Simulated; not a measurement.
# HgNd, r2SCAN +U: a self-consistent calculation at fixed positions

Program: an electronic-structure code (development build), plane waves with its own PAW datasets. The cell matches entry 1523853 of the Crystallography Open Database, at 1.003 times its volume per atom.

## Input

Lengths are in Å, energies in eV and positions fractional. Keys for the starting density, mixing and convergence are left out.

```yaml
crystal:
  lattice:
    - [3.78221995, 0.0, 0.0]
    - [0.0, 3.78221995, 0.0]
    - [0.0, 0.0, 3.78221995]
  atoms:
    - { symbol: Hg, position: [0.0, 0.0, 0.0] }
    - { symbol: Nd, position: [0.5, 0.5, 0.5] }
kpoints:
  mp_grid: { grid: [5, 5, 5], shift: [0.0, 0.0, 0.0] }
magnetization:
  spin_polarized: false
scf:
  occupations: { method: fermi_dirac }
hamiltonian:
  pseudopotentials: { kind: paw }
  xc: r2scan
  hubbard:
    projectors: all-electron-ortho-atomic
    sites: [{ species: Nd, l: f, u: 7.07, j: 0.97 }]
basis:
  ecutwfc: 500
```

## Result

- Free energy: -21169.3460 eV per cell, -10584.6730 eV per atom (its zero depends on the PAW datasets)
- Energy extrapolated to zero smearing: -21169.3055 eV per cell
- Valence electrons: 34
- k-points at the start of the run: 63 (the crystal's symmetry wasn't imposed)
- Spin: not polarised

Electrons near each atom are the smooth valence density's integral over a sphere (radii in Å: Hg 1.40, Nd 1.40). The spheres may overlap, only waves up to 11 Å⁻¹ are summed, and the values aren't ionic charges.

| Atom | Electrons |
|---|---|
| Hg 1 | 18.72 |
| Nd 2 | 11.62 |

Eigenvalues of the Hubbard occupation matrices (for one spin):

- Nd 2 4f: 0.00 0.00 0.00 0.00 0.00 0.87 0.97

Long-wave Fourier components of the smooth valence density, as its integral over the cell times exp(-iG·r), in electrons:

| h k l | d, Å | Re | Im |
|---|---|---|---|
| 0 0 1 | 3.782 | 6.33 | 0.00 |
| 0 1 0 | 3.782 | 6.33 | 0.00 |
| 1 0 0 | 3.782 | 6.33 | 0.00 |
| 0 1 1 | 2.674 | 17.0 | 0.00 |
| 0 1 -1 | 2.674 | 17.0 | 0.00 |
| 1 0 1 | 2.674 | 17.0 | 0.00 |
| 1 0 -1 | 2.674 | 17.0 | 0.00 |
| 1 1 0 | 2.674 | 17.0 | 0.00 |
| 1 -1 0 | 2.674 | 17.0 | 0.00 |
| 1 1 1 | 2.184 | 4.63 | 0.00 |
| 1 1 -1 | 2.184 | 4.63 | 0.00 |
| 1 -1 1 | 2.184 | 4.51 | 0.00 |
| 1 -1 -1 | 2.184 | 4.63 | 0.00 |
| 0 0 2 | 1.891 | 9.79 | 0.00 |

This state isn't known to be the ground state.
